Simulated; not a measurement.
# Sr2InTaO6, a composed functional: a self-consistent calculation at fixed positions

Program: an electronic-structure code (development build), plane waves with its own PAW datasets. The cell is a slab in vacuum. It was generated, and needn't be a real material.

## Input

Lengths are in Å, energies in eV and positions fractional. Keys for the starting density, mixing and convergence are left out.

```yaml
crystal:
  lattice:
    - [5.819506, 0.0, 0.0]
    - [-3.001029, -4.952791, 0.0]
    - [0.0, 0.0, 20.55804253]
  atoms:
    - { symbol: Sr, position: [0.537786, 0.468715, 0.5784512] }
    - { symbol: Sr, position: [0.86352, 0.132977, 0.46669376] }
    - { symbol: In, position: [0.207795, 0.803171, 0.52503431] }
    - { symbol: Ta, position: [0.538706, 0.471933, 0.41346349] }
    - { symbol: O, position: [0.029903, 0.452619, 0.58098316] }
    - { symbol: O, position: [0.375283, 0.147204, 0.46357004] }
    - { symbol: O, position: [0.558999, 0.954953, 0.57480375] }
    - { symbol: O, position: [0.328559, 0.602414, 0.45981242] }
    - { symbol: O, position: [0.859125, 0.663497, 0.47559417] }
    - { symbol: O, position: [0.077521, 0.980521, 0.58653651] }
kpoints:
  mp_grid: { grid: [4, 4, 1], shift: [0.0, 0.0, 0.0] }
magnetization:
  spin_polarized: false
scf:
  occupations: { method: fermi_dirac }
  lower_state_search: "off"
hamiltonian:
  pseudopotentials: { kind: paw }
  xc:
    exchange: { pbe: { weight: 1.0, kappa: 1.149, mu: 0.2028 } }
    correlation: lyp
efield:
  axis: 3
  dipole_correction: true
  amplitude: -0.053
basis:
  ecutwfc: 420
```

## Result

- Free energy: -25967.9845 eV per cell, -2596.7985 eV per atom (its zero depends on the PAW datasets)
- Energy extrapolated to zero smearing: -25967.8666 eV per cell
- Valence electrons: 82
- k-points at the start of the run: 10
- Spin: not polarised

Electrons near each atom are the smooth valence density's integral over a sphere (radii in Å: Sr 1.40, In 1.40, Ta 1.40, O 0.95). The spheres may overlap, only waves up to 11 Å⁻¹ are summed, and the values aren't ionic charges.

| Atom | Electrons |
|---|---|
| Sr 1 | 7.94 |
| Sr 2 | 8.00 |
| In 3 | 12.13 |
| Ta 4 | 11.34 |
| O 5 | 5.45 |
| O 6 | 5.70 |
| O 7 | 5.50 |
| O 8 | 5.67 |
| O 9 | 5.69 |
| O 10 | 5.49 |

Long-wave Fourier components of the smooth valence density, as the integral over the cell of the density times exp(-iG·r), in electrons:

| h k l | d, Å | Re | Im |
|---|---|---|---|
| 0 0 1 | 20.558 | -74.8 | 3.08 |
| 0 0 2 | 10.279 | 55.8 | -5.13 |
| 0 0 3 | 6.853 | -31.4 | 5.04 |
| 0 0 4 | 5.139 | 8.39 | -2.19 |
| 1 -1 0 | 5.058 | 2.84 | -8.03 |
| 1 0 0 | 4.977 | -6.61 | -6.68 |
| 0 1 0 | 4.953 | -6.56 | 5.59 |
| 1 -1 1 | 4.911 | -1.57 | 2.31 |
| 1 -1 -1 | 4.911 | -1.07 | 12.3 |
| 1 0 1 | 4.837 | 7.71 | 11.7 |
| 1 0 -1 | 4.837 | 2.72 | 1.62 |
| 0 1 1 | 4.815 | 2.62 | -1.08 |
| 0 1 -1 | 4.815 | 7.53 | -10.6 |
| 1 -1 2 | 4.538 | -2.38 | 3.13 |

This state isn't known to be the ground state.
